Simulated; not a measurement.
# P2Pd2Sr, r2SCAN: a self-consistent calculation at fixed positions

Program: an electronic-structure code (development build), plane waves with its own PAW datasets. The cell is strained, with displaced atoms. It was generated, and needn't be a real material.

## Input

Lengths are in Å, energies in eV and positions fractional. Keys for the starting density, mixing and convergence are left out.

```yaml
crystal:
  lattice:
    - [0.009542, 4.171497, 0.025446]
    - [4.223672, 0.009542, 0.016959]
    - [2.097175, 2.061362, -4.773467]
  atoms:
    - { symbol: P, position: [0.392584, 0.375428, 0.243542] }
    - { symbol: P, position: [0.617875, 0.633849, 0.756478] }
    - { symbol: Pd, position: [0.744548, 0.222003, 0.505635] }
    - { symbol: Pd, position: [0.269606, 0.758048, 0.515487] }
    - { symbol: Sr, position: [0.98716, 0.983554, 0.991212] }
kpoints:
  mp_grid: { grid: [5, 5, 4], shift: [0.0, 0.5, 0.5] }
magnetization:
  spin_polarized: false
scf:
  occupations: { method: fermi_dirac, width: 0.0118 }
  lower_state_search: "off"
hamiltonian:
  pseudopotentials: { kind: paw }
  xc: r2scan
basis:
  ecutwfc: 500
```

## Result

- Free energy: -19049.0228 eV per cell, -3809.8046 eV per atom (its zero depends on the PAW datasets)
- Energy extrapolated to zero smearing: -19049.0221 eV per cell
- Valence electrons: 56
- k-points at the start of the run: 50
- Spin: not polarised

Electrons near each atom are the smooth valence density's integral over a sphere (radii in Å: P 1.39, Pd 1.40, Sr 1.40). The spheres may overlap, only waves up to 11 Å⁻¹ are summed, and the values aren't ionic charges.

| Atom | Electrons |
|---|---|
| P 1 | 4.85 |
| P 2 | 5.03 |
| Pd 3 | 17.65 |
| Pd 4 | 17.66 |
| Sr 5 | 8.17 |

Long-wave Fourier components of the smooth valence density, as the integral over the cell of the density times exp(-iG·r), in electrons:

| h k l | d, Å | Re | Im |
|---|---|---|---|
| 0 0 1 | 4.794 | -22.6 | 2.39 |
| 0 1 0 | 3.877 | 5.37 | 0.93 |
| 0 1 1 | 3.854 | -2.11 | 1.09 |
| 1 0 0 | 3.842 | -0.29 | 0.72 |
| 1 0 1 | 3.808 | 5.24 | 0.61 |
| 1 1 1 | 2.974 | -14.8 | 1.96 |
| 1 -1 0 | 2.961 | -15.1 | 2.38 |
| 0 1 -1 | 2.559 | 3.66 | -0.09 |
| 1 0 -1 | 2.552 | 6.06 | 0.06 |
| 1 1 0 | 2.544 | 23.5 | 1.03 |
| 0 1 2 | 2.539 | 8.47 | 0.49 |
| 1 -1 -1 | 2.523 | 23.8 | -1.10 |
| 1 0 2 | 2.522 | 2.32 | 1.13 |
| 1 -1 1 | 2.516 | 23.1 | -3.35 |

This state isn't known to be the ground state.
